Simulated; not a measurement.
# Mg2F4O8, a composed functional: a self-consistent calculation at fixed positions

Program: an electronic-structure code (development build), plane waves with its own PAW datasets. The cell is a known structure type with other elements put in, then strained and with its atoms displaced. It was generated, and needn't be a real material.

## Input

Lengths are in Å, energies in eV and positions fractional. Keys for the starting density, mixing and convergence are left out.

```yaml
crystal:
  lattice:
    - [5.142297, 0.02217, 0.004922]
    - [2.547511, -5.429492, -0.026095]
    - [-0.004921, -0.026777, -5.0744]
  atoms:
    - { symbol: Mg, position: [0.252212, 0.475093, 0.693247] }
    - { symbol: Mg, position: [0.753663, 0.49627, 0.278385] }
    - { symbol: F, position: [0.616201, 0.814414, 0.746938] }
    - { symbol: F, position: [0.906748, 0.193291, 0.733331] }
    - { symbol: F, position: [0.416599, 0.160067, 0.239568] }
    - { symbol: F, position: [0.062968, 0.821822, 0.250742] }
    - { symbol: O, position: [0.462603, 0.733175, 0.902627] }
    - { symbol: O, position: [0.056815, 0.282378, 0.906312] }
    - { symbol: O, position: [0.699163, 0.285179, 0.589005] }
    - { symbol: O, position: [0.826102, 0.723735, 0.579736] }
    - { symbol: O, position: [0.54746, 0.306673, 0.092422] }
    - { symbol: O, position: [0.999872, 0.696886, 0.099681] }
    - { symbol: O, position: [0.351226, 0.663025, 0.394473] }
    - { symbol: O, position: [0.191235, 0.277551, 0.401068] }
kpoints:
  mp_grid: { grid: [4, 4, 4], shift: [0.5, 0.5, 0.0] }
magnetization:
  spin_polarized: false
scf:
  occupations: { method: fermi_dirac }
  lower_state_search: "off"
hamiltonian:
  pseudopotentials: { kind: paw }
  xc: { exchange: r2scan, correlation: pbe }
total_charge: -1
basis:
  ecutwfc: 500
```

## Result

- Free energy: -11595.3748 eV per cell, -828.2411 eV per atom (its zero depends on the PAW datasets)
- Energy extrapolated to zero smearing: -11595.2677 eV per cell
- Valence electrons: 97
- k-points at the start of the run: 32
- Spin: not polarised

Electrons near each atom are the smooth valence density's integral over a sphere (radii in Å: Mg 1.40, F 0.96, O 0.95). The spheres may overlap, only waves up to 11 Å⁻¹ are summed, and the values aren't ionic charges.

| Atom | Electrons |
|---|---|
| Mg 1 | 9.46 |
| Mg 2 | 9.52 |
| F 3 | 7.19 |
| F 4 | 7.32 |
| F 5 | 6.91 |
| F 6 | 7.20 |
| O 7 | 5.78 |
| O 8 | 5.71 |
| O 9 | 6.24 |
| O 10 | 5.95 |
| O 11 | 5.63 |
| O 12 | 6.22 |
| O 13 | 5.70 |
| O 14 | 5.88 |

Long-wave Fourier components of the smooth valence density, as its integral over the cell times exp(-iG·r), in electrons:

| h k l | d, Å | Re | Im |
|---|---|---|---|
| 0 1 0 | 5.440 | -17.6 | -1.81 |
| 0 0 1 | 5.074 | -5.00 | -1.66 |
| 1 0 0 | 4.665 | 0.39 | 0.85 |
| 1 1 0 | 4.634 | -1.70 | 1.03 |
| 0 1 1 | 3.730 | 5.73 | 2.14 |
| 0 1 -1 | 3.691 | 2.97 | -0.59 |
| 1 0 -1 | 3.445 | 3.37 | -1.62 |
| 1 1 1 | 3.426 | 4.84 | -3.42 |
| 1 0 1 | 3.424 | -4.43 | -0.66 |
| 1 1 -1 | 3.417 | -4.94 | 0.40 |
| 1 -1 0 | 2.976 | 2.21 | 1.18 |
| 1 2 0 | 2.952 | -4.62 | -1.57 |
| 0 2 0 | 2.720 | -25.8 | 1.19 |
| 1 -1 -1 | 2.578 | 31.3 | -3.79 |

This state isn't known to be the ground state.
